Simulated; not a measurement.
# HoS2Rb, PBE: a self-consistent calculation at fixed positions

Program: an electronic-structure code (development build), plane waves with its own PAW datasets. The cell is a known structure type with other elements put in, then strained and with its atoms displaced. It was generated, and needn't be a real material.

## Input

Lengths are in Å, energies in eV and positions fractional. Keys for the starting density, mixing and convergence are left out.

```yaml
crystal:
  lattice:
    - [2.029812, 3.531399, -0.000651]
    - [-2.050945, 3.5436, -0.002807]
    - [0.011156, -2.362142, 7.78639]
  atoms:
    - { symbol: Ho, position: [0.450313, 0.527795, 0.522886] }
    - { symbol: S, position: [0.232013, 0.194794, 0.691508] }
    - { symbol: S, position: [0.729471, 0.831353, 0.283799] }
    - { symbol: Rb, position: [0.999393, 0.022858, 0.019014] }
kpoints:
  mp_grid: { grid: [5, 5, 3], shift: [0.0, 0.5, 0.5] }
magnetization:
  spin_polarized: false
scf:
  occupations: { method: fermi_dirac }
  lower_state_search: "off"
hamiltonian:
  pseudopotentials: { kind: paw }
  xc: pbe
basis:
  ecutwfc: 420
```

## Result

- Free energy: -16394.6301 eV per cell, -4098.6575 eV per atom (its zero depends on the PAW datasets)
- Energy extrapolated to zero smearing: -16394.2746 eV per cell
- Valence electrons: 42
- k-points at the start of the run: 38
- Spin: not polarised

Electrons near each atom are the smooth valence density's integral over a sphere (radii in Å: Ho 1.40, S 1.32, Rb 1.40). The spheres may overlap, only waves up to 11 Å⁻¹ are summed, and the values aren't ionic charges.

| Atom | Electrons |
|---|---|
| Ho 1 | 18.87 |
| S 2 | 5.40 |
| S 3 | 5.26 |
| Rb 4 | 7.49 |

Long-wave Fourier components of the smooth valence density, as its integral over the cell times exp(-iG·r), in electrons:

| h k l | d, Å | Re | Im |
|---|---|---|---|
| 0 0 1 | 7.785 | -14.5 | 1.55 |
| 0 0 2 | 3.893 | 14.0 | -6.74 |
| 0 1 0 | 3.503 | -6.80 | 1.61 |
| 1 1 -1 | 3.498 | -10.2 | -4.18 |
| 1 0 0 | 3.486 | -9.18 | -4.57 |
| 0 1 -1 | 3.393 | 13.1 | 0.45 |
| 1 1 0 | 3.385 | 13.3 | 1.10 |
| 1 0 -1 | 3.375 | 11.7 | 6.76 |
| 0 1 1 | 3.028 | 21.1 | -5.33 |
| 1 1 -2 | 3.027 | 22.0 | 5.38 |
| 1 0 1 | 3.019 | 22.7 | 2.86 |
| 0 1 -2 | 2.825 | -8.36 | -1.28 |
| 1 1 1 | 2.819 | -6.18 | -0.54 |
| 1 0 -2 | 2.813 | -4.34 | -6.52 |

This state isn't known to be the ground state.
